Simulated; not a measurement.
# TeCe2O2Si2Se2Zr2, r2SCAN: a self-consistent calculation at fixed positions

Program: an electronic-structure code (development build), plane waves with its own PAW datasets. The cell is a stack of two films. It was generated, and needn't be a real material.

## Input

Lengths are in Å, energies in eV and positions fractional. Keys for the starting density, mixing and convergence are left out.

```yaml
crystal:
  lattice:
    - [3.917189, -0.041421, 0.08935]
    - [0.954702, 7.30586, 0.365373]
    - [0.180503, 0.351205, 7.846802]
  atoms:
    - { symbol: Te, position: [0.277865, 0.331062, 0.413804] }
    - { symbol: Ce, position: [0.625528, 0.51777, 0.118782] }
    - { symbol: Ce, position: [0.924648, 0.963389, 0.24361] }
    - { symbol: O, position: [0.081333, 0.687145, 0.053678] }
    - { symbol: O, position: [0.477041, 0.799004, 0.292608] }
    - { symbol: Si, position: [0.057983, 0.16003, 0.606921] }
    - { symbol: Si, position: [0.518165, 0.160143, 0.852529] }
    - { symbol: Se, position: [0.01449, 0.800293, 0.846492] }
    - { symbol: Se, position: [0.539744, 0.53586, 0.636692] }
    - { symbol: Zr, position: [0.082589, 0.419545, 0.840065] }
    - { symbol: Zr, position: [0.548708, 0.900822, 0.599674] }
kpoints:
  mp_grid: { grid: [5, 3, 3], shift: [0.0, 0.5, 0.5] }
magnetization:
  spin_polarized: false
scf:
  occupations: { method: fermi_dirac }
  lower_state_search: standard
hamiltonian:
  pseudopotentials: { kind: paw }
  xc: r2scan
basis:
  ecutwfc: 500
```

## Result

- Free energy: -41937.6986 eV per cell, -3812.5181 eV per atom (its zero depends on the PAW datasets)
- Energy extrapolated to zero smearing: -41937.4411 eV per cell
- Valence electrons: 116
- k-points at the start of the run: 23
- Spin: not polarised

Electrons near each atom are the smooth valence density's integral over a sphere (radii in Å: Te 1.40, Ce 1.40, O 0.95, Si 1.40, Se 1.40, Zr 1.40). The spheres may overlap, only waves up to 11 Å⁻¹ are summed, and the values aren't ionic charges.

| Atom | Electrons |
|---|---|
| Te 1 | 14.51 |
| Ce 2 | 9.45 |
| Ce 3 | 9.33 |
| O 4 | 5.82 |
| O 5 | 5.66 |
| Si 6 | 3.97 |
| Si 7 | 3.31 |
| Se 8 | 15.61 |
| Se 9 | 15.32 |
| Zr 10 | 10.40 |
| Zr 11 | 10.11 |

Long-wave Fourier components of the smooth valence density, as its integral over the cell times exp(-iG·r), in electrons:

| h k l | d, Å | Re | Im |
|---|---|---|---|
| 0 0 1 | 7.815 | -5.52 | 11.6 |
| 0 1 0 | 7.293 | -14.7 | 14.4 |
| 0 1 1 | 5.595 | -8.37 | 5.83 |
| 0 1 -1 | 5.103 | 3.96 | 20.0 |
| 0 0 2 | 3.908 | -8.46 | 1.44 |
| 1 0 0 | 3.888 | -1.92 | -6.94 |
| 0 2 0 | 3.646 | 4.00 | 21.8 |
| 1 1 0 | 3.610 | 0.77 | 9.17 |
| 0 1 2 | 3.584 | 2.09 | -1.23 |
| 1 0 1 | 3.529 | 24.0 | 8.18 |
| 1 0 -1 | 3.435 | 25.6 | 0.58 |
| 0 2 1 | 3.427 | -6.05 | -3.91 |
| 1 1 1 | 3.378 | 4.18 | 10.4 |
| 0 1 -2 | 3.320 | -13.8 | -14.2 |

This state isn't known to be the ground state.
